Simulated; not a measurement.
# Au2Ag2Te4, a composed functional: a self-consistent calculation at fixed positions

Program: an electronic-structure code (development build), plane waves with its own PAW datasets. The cell is strained, with displaced atoms. It was generated, and needn't be a real material.

## Input

Lengths are in Å, energies in eV and positions fractional. Keys for the starting density, mixing and convergence are left out.

```yaml
crystal:
  lattice:
    - [5.211781, -0.057899, -0.021872]
    - [-0.049932, 4.460128, -0.034319]
    - [-0.026466, -0.057816, 7.052169]
  atoms:
    - { symbol: Au, position: [0.977153, 0.995549, 0.996855] }
    - { symbol: Au, position: [0.03115, 0.995868, 0.512504] }
    - { symbol: Ag, position: [0.4985, 0.505008, 0.001058] }
    - { symbol: Ag, position: [0.451775, 0.516273, 0.496427] }
    - { symbol: Te, position: [0.639968, 0.985978, 0.24581] }
    - { symbol: Te, position: [0.351872, 0.020351, 0.738131] }
    - { symbol: Te, position: [0.100321, 0.507323, 0.2703] }
    - { symbol: Te, position: [0.91339, 0.544989, 0.749118] }
kpoints:
  mp_grid: { grid: [2, 3, 2], shift: [0, 0, 0] }
magnetization:
  spin_polarized: false
scf:
  occupations: { method: fermi_dirac }
hamiltonian:
  pseudopotentials: { kind: paw }
  xc:
    exchange: pbe
    correlation: pbe
    exx: { coeff: 0.267, omega: 0.218 }
basis:
  ecutwfc: 420
```

## Result

The hybrid ran on the mesh above. Its free energy and density were then corrected to a 4×4×3 mesh, by adding the change that a PBE run showed between the two meshes.

- Free energy: -69426.6976 eV per cell, -8678.3372 eV per atom (its zero depends on the PAW datasets)
- Valence electrons: 140
- k-points at the start of the run: 8
- Spin: not polarised

Electrons near each atom are the smooth valence density's integral over a sphere (radii in Å: Au 1.40, Ag 1.40, Te 1.40). The spheres may overlap, only waves up to 11 Å⁻¹ are summed, and the values aren't ionic charges.

| Atom | Electrons |
|---|---|
| Au 1 | 18.07 |
| Au 2 | 18.26 |
| Ag 3 | 18.12 |
| Ag 4 | 18.31 |
| Te 5 | 14.25 |
| Te 6 | 14.44 |
| Te 7 | 14.27 |
| Te 8 | 14.22 |

Long-wave Fourier components of the smooth valence density, as its integral over the cell times exp(-iG·r), in electrons:

| h k l | d, Å | Re | Im |
|---|---|---|---|
| 0 0 1 | 7.051 | -2.49 | 1.26 |
| 1 0 0 | 5.211 | 5.06 | -7.20 |
| 0 1 0 | 4.459 | -0.72 | 6.37 |
| 1 0 -1 | 4.207 | -7.04 | 8.16 |
| 1 0 1 | 4.174 | 4.10 | 14.1 |
| 0 1 -1 | 3.796 | 1.13 | -3.00 |
| 0 1 1 | 3.742 | 0.70 | 1.11 |
| 0 0 2 | 3.526 | 12.3 | -0.70 |
| 1 -1 0 | 3.426 | 25.3 | 2.25 |
| 1 1 0 | 3.351 | 19.9 | 6.13 |
| 1 -1 1 | 3.090 | 31.4 | 2.66 |
| 1 -1 -1 | 3.073 | -26.1 | -3.34 |
| 1 1 -1 | 3.047 | -20.5 | 2.11 |
| 1 1 1 | 3.006 | 23.5 | 0.19 |

This state isn't known to be the ground state.
